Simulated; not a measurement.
# Nb2S4, r2SCAN: a self-consistent calculation at fixed positions

Program: an electronic-structure code (development build), plane waves with its own PAW datasets. The cell is a known structure type with other elements put in, at an estimated volume. It was generated, and needn't be a real material.

## Input

Lengths are in Å, energies in eV and positions fractional. Keys for the starting density, mixing and convergence are left out.

```yaml
crystal:
  lattice:
    - [1.60887494, 2.78665207, 0.0]
    - [-1.60887494, 2.78665207, 0.0]
    - [0.0, 0.0, 12.64838582]
  atoms:
    - { symbol: Nb, position: [0.33333, 0.33334, 0.25] }
    - { symbol: Nb, position: [0.66666, 0.66667, 0.75] }
    - { symbol: S, position: [0.33333, 0.33334, 0.625] }
    - { symbol: S, position: [0.66666, 0.66667, 0.125] }
    - { symbol: S, position: [0.33333, 0.33334, 0.875] }
    - { symbol: S, position: [0.66667, 0.66667, 0.375] }
kpoints:
  mp_grid: { grid: [6, 6, 2], shift: [0.0, 0.0, 0.0] }
magnetization:
  spin_polarized: false
scf:
  occupations: { method: fermi_dirac, width: 0.0114 }
  lower_state_search: "off"
hamiltonian:
  pseudopotentials: { kind: paw }
  xc: r2scan
basis:
  ecutwfc: 500
```

## Result

- Free energy: -12757.3703 eV per cell, -2126.2284 eV per atom (its zero depends on the PAW datasets)
- Energy extrapolated to zero smearing: -12757.3696 eV per cell
- Valence electrons: 50
- k-points at the start of the run: 14
- Spin: not polarised

Electrons near each atom are the smooth valence density's integral over a sphere (radii in Å: Nb 1.40, S 1.32). The spheres may overlap, only waves up to 11 Å⁻¹ are summed, and the values aren't ionic charges.

| Atom | Electrons |
|---|---|
| Nb 1 | 11.62 |
| Nb 2 | 11.62 |
| S 3 | 5.51 |
| S 4 | 5.51 |
| S 5 | 5.51 |
| S 6 | 5.51 |

Long-wave Fourier components of the smooth valence density, as its integral over the cell times exp(-iG·r), in electrons:

| h k l | d, Å | Re | Im |
|---|---|---|---|
| 0 0 2 | 6.324 | -21.8 | 0.00 |
| 0 0 4 | 3.162 | 2.89 | 0.00 |
| 0 1 0 | 2.787 | -10.9 | 0.00 |
| 1 0 0 | 2.787 | -10.9 | 0.00 |
| 1 1 0 | 2.787 | -10.9 | 0.00 |
| 0 1 1 | 2.721 | -5.00 | 0.00 |
| 0 1 -1 | 2.721 | 5.00 | 0.00 |
| 1 0 1 | 2.721 | -5.00 | 0.00 |
| 1 0 -1 | 2.721 | 5.00 | 0.00 |
| 1 1 1 | 2.721 | 5.00 | 0.00 |
| 1 1 -1 | 2.721 | -5.00 | 0.00 |
| 0 1 2 | 2.550 | 5.60 | 0.00 |
| 0 1 -2 | 2.550 | 5.60 | 0.00 |
| 1 0 2 | 2.550 | 5.60 | 0.00 |

This state isn't known to be the ground state.
